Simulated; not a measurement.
# CeSe2Cs, r2SCANh: a self-consistent calculation at fixed positions

Program: an electronic-structure code (development build), plane waves with its own PAW datasets. The cell is a known structure type with other elements put in, then strained and with its atoms displaced. It was generated, and needn't be a real material.

## Input

Lengths are in Å, energies in eV and positions fractional. Keys for the starting density, mixing and convergence are left out.

```yaml
crystal:
  lattice:
    - [2.273435, 3.854492, 0.096759]
    - [-2.084654, 3.745499, 0.0455]
    - [0.028963, -2.386094, 7.697129]
  atoms:
    - { symbol: Ce, position: [0.371861, 0.52059, 0.493562], spin: 1.0 }
    - { symbol: Se, position: [0.269564, 0.228368, 0.691167] }
    - { symbol: Se, position: [0.71417, 0.80199, 0.316803] }
    - { symbol: Cs, position: [0.951462, 0.011038, 0.984821] }
kpoints:
  mp_grid: { grid: [5, 5, 3], shift: [0, 0, 0] }
magnetization:
  spin_polarized: true
scf:
  occupations: { method: fermi_dirac }
hamiltonian:
  pseudopotentials: { kind: paw }
  xc: r2scanh
basis:
  ecutwfc: 500
```

## Result

- Free energy: -23238.0769 eV per cell, -5809.5192 eV per atom (its zero depends on the PAW datasets)
- Energy extrapolated to zero smearing: -23238.0769 eV per cell
- Valence electrons: 53
- k-points at the start of the run: 38
- Spin: collinear
- Total spin moment of the cell: about 1.0 μB

Electrons near each atom are the smooth valence density's integral over a sphere (radii in Å: Ce 1.40, Se 1.40, Cs 1.40). The spheres may overlap, only waves up to 11 Å⁻¹ are summed, and the values aren't ionic charges. The spin moments are the program's own, from other spheres that don't overlap.

| Atom | Electrons | Spin moment, μB |
|---|---|---|
| Ce 1 | 9.46 | 0.96 |
| Se 2 | 15.32 | -0.01 |
| Se 3 | 15.24 | -0.01 |
| Cs 4 | 6.72 | 0.00 |

Long-wave Fourier components of the smooth valence density, as its integral over the cell times exp(-iG·r), in electrons:

| h k l | d, Å | Re | Im |
|---|---|---|---|
| 0 0 1 | 7.739 | -14.4 | 0.58 |
| 0 0 2 | 3.869 | -6.98 | 2.27 |
| 1 0 0 | 3.830 | -4.52 | -3.53 |
| 1 1 -1 | 3.723 | 7.57 | -3.26 |
| 0 1 0 | 3.652 | 3.82 | -0.06 |
| 1 1 0 | 3.647 | -15.8 | 5.90 |
| 1 0 -1 | 3.620 | -12.3 | 3.50 |
| 0 1 -1 | 3.525 | -14.2 | 0.07 |
| 1 0 1 | 3.272 | 29.5 | 5.89 |
| 1 1 -2 | 3.124 | 24.1 | 2.96 |
| 0 1 1 | 3.118 | 26.3 | -2.56 |
| 1 1 1 | 2.993 | 8.89 | -2.82 |
| 1 0 -2 | 2.913 | 17.1 | -0.86 |
| 0 1 -2 | 2.894 | 9.76 | -0.32 |

This state isn't known to be the ground state. A hybrid can settle in a wrong state on a partly filled d or f shell, so these values are doubtful.
